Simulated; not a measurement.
# As4Be2, a composed functional: a self-consistent calculation at fixed positions

Program: an electronic-structure code (development build), plane waves with its own PAW datasets. The cell is a known structure type with other elements put in, then strained and with its atoms displaced. It was generated, and needn't be a real material.

## Input

Lengths are in Å, energies in eV and positions fractional. Keys for the starting density, mixing and convergence are left out.

```yaml
crystal:
  lattice:
    - [3.598561, 0.063861, 0.027484]
    - [0.063861, 3.554223, -0.039834]
    - [0.056292, -0.081585, 7.206517]
  atoms:
    - { symbol: As, position: [0.991669, 0.500531, 0.337727] }
    - { symbol: As, position: [0.521729, 0.98563, 0.6538] }
    - { symbol: As, position: [0.017556, 0.986872, 0.998627] }
    - { symbol: As, position: [0.496608, 0.50437, 0.004388] }
    - { symbol: Be, position: [0.962255, 0.509976, 0.739405] }
    - { symbol: Be, position: [0.5386, 0.003038, 0.266698] }
kpoints:
  mp_grid: { grid: [5, 5, 3], shift: [0.5, 0.5, 0.0] }
magnetization:
  spin_polarized: false
scf:
  occupations: { method: fermi_dirac }
  lower_state_search: "off"
hamiltonian:
  pseudopotentials: { kind: paw }
  xc: { exchange: r2scan, correlation: pbesol }
basis:
  ecutwfc: 500
```

## Result

- Free energy: -19663.3428 eV per cell, -3277.2238 eV per atom (its zero depends on the PAW datasets)
- Energy extrapolated to zero smearing: -19663.2975 eV per cell
- Valence electrons: 64
- k-points at the start of the run: 38
- Spin: not polarised

Electrons near each atom are the smooth valence density's integral over a sphere (radii in Å: As 1.40, Be 1.31). The spheres may overlap, only waves up to 11 Å⁻¹ are summed, and the values aren't ionic charges.

| Atom | Electrons |
|---|---|
| As 1 | 13.98 |
| As 2 | 13.97 |
| As 3 | 14.37 |
| As 4 | 14.37 |
| Be 5 | 1.69 |
| Be 6 | 1.69 |

Long-wave Fourier components of the smooth valence density, as its integral over the cell times exp(-iG·r), in electrons:

| h k l | d, Å | Re | Im |
|---|---|---|---|
| 0 0 1 | 7.205 | 12.2 | -0.65 |
| 0 0 2 | 3.602 | 11.8 | -0.83 |
| 1 0 0 | 3.596 | 0.02 | 1.10 |
| 0 1 0 | 3.552 | -0.07 | 2.30 |
| 1 0 1 | 3.239 | -0.32 | -18.6 |
| 0 1 -1 | 3.215 | 0.32 | -16.2 |
| 1 0 -1 | 3.197 | 1.10 | 13.4 |
| 0 1 1 | 3.157 | -1.31 | 17.2 |
| 1 1 0 | 2.574 | -0.34 | -0.30 |
| 1 0 2 | 2.566 | -0.23 | 14.8 |
| 0 1 -2 | 2.559 | 0.14 | 16.3 |
| 1 0 -2 | 2.525 | -1.65 | -18.8 |
| 0 1 2 | 2.501 | 1.59 | -14.7 |
| 1 -1 0 | 2.483 | -0.11 | 0.17 |

This state isn't known to be the ground state.
